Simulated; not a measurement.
# C2O2, PBE: a self-consistent calculation at fixed positions

Program: an electronic-structure code (development build), plane waves with its own PAW datasets. The system is an isolated atom, molecule or cluster in a periodic box.

## Input

Lengths are in Å, energies in eV and positions fractional. Keys for the starting density, mixing and convergence are left out.

```yaml
crystal:
  lattice:
    - [9.559074, 0.0, 0.0]
    - [0.0, 12.498756, 0.0]
    - [0.0, 0.0, 10.984572]
  atoms:
    - { symbol: C, position: [0.489068213, 0.458211761, 0.535002538], spin: 2.0 }
    - { symbol: O, position: [0.467731705, 0.371706411, 0.599037644] }
    - { symbol: C, position: [0.514733876, 0.55409233, 0.461784426] }
    - { symbol: O, position: [0.532268295, 0.628293589, 0.400962356] }
kpoints:
  mp_grid: { grid: [1, 1, 1], shift: [0.0, 0.0, 0.0] }
magnetization:
  spin_polarized: true
scf:
  occupations: { method: gaussian, width: 0.0485 }
hamiltonian:
  pseudopotentials: { kind: paw }
  xc: pbe
basis:
  ecutwfc: 420
```

## Result

- Free energy: -1630.9015 eV per cell, -407.7254 eV per atom (its zero depends on the PAW datasets)
- Energy extrapolated to zero smearing: -1630.9015 eV per cell
- Valence electrons: 20
- k-points at the start of the run: 1
- Spin: collinear
- Total spin moment of the cell: about 2.0 μB

Electrons near each atom are the smooth valence density's integral over a sphere (radii in Å: C 1.06, O 0.95). The spheres may overlap, only waves up to 11 Å⁻¹ are summed, and the values aren't ionic charges. The spin moments are the program's own, from other spheres that don't overlap.

| Atom | Electrons | Spin moment, μB |
|---|---|---|
| C 1 | 4.36 | 0.18 |
| O 2 | 5.67 | 0.32 |
| C 3 | 5.02 | 0.09 |
| O 4 | 5.96 | 0.20 |

Long-wave Fourier components of the smooth valence density, as its integral over the cell times exp(-iG·r), in electrons:

| h k l | d, Å | Re | Im |
|---|---|---|---|
| 0 1 0 | 12.499 | -15.4 | 0.21 |
| 0 0 1 | 10.985 | -16.9 | -0.03 |
| 1 0 0 | 9.559 | -18.8 | 0.07 |
| 0 1 1 | 8.251 | 18.6 | -0.19 |
| 0 1 -1 | 8.251 | 7.74 | -0.20 |
| 1 1 0 | 7.593 | 12.6 | -0.27 |
| 1 -1 0 | 7.593 | 16.4 | 0.15 |
| 1 0 1 | 7.211 | 17.4 | -0.03 |
| 1 0 -1 | 7.211 | 14.4 | -0.10 |
| 0 2 0 | 6.249 | 4.99 | -0.35 |
| 1 1 1 | 6.246 | -17.1 | 0.25 |
| 1 1 -1 | 6.246 | -4.75 | 0.25 |
| 1 -1 1 | 6.246 | -9.80 | -0.17 |
| 1 -1 -1 | 6.246 | -18.0 | -0.11 |

This state isn't known to be the ground state.
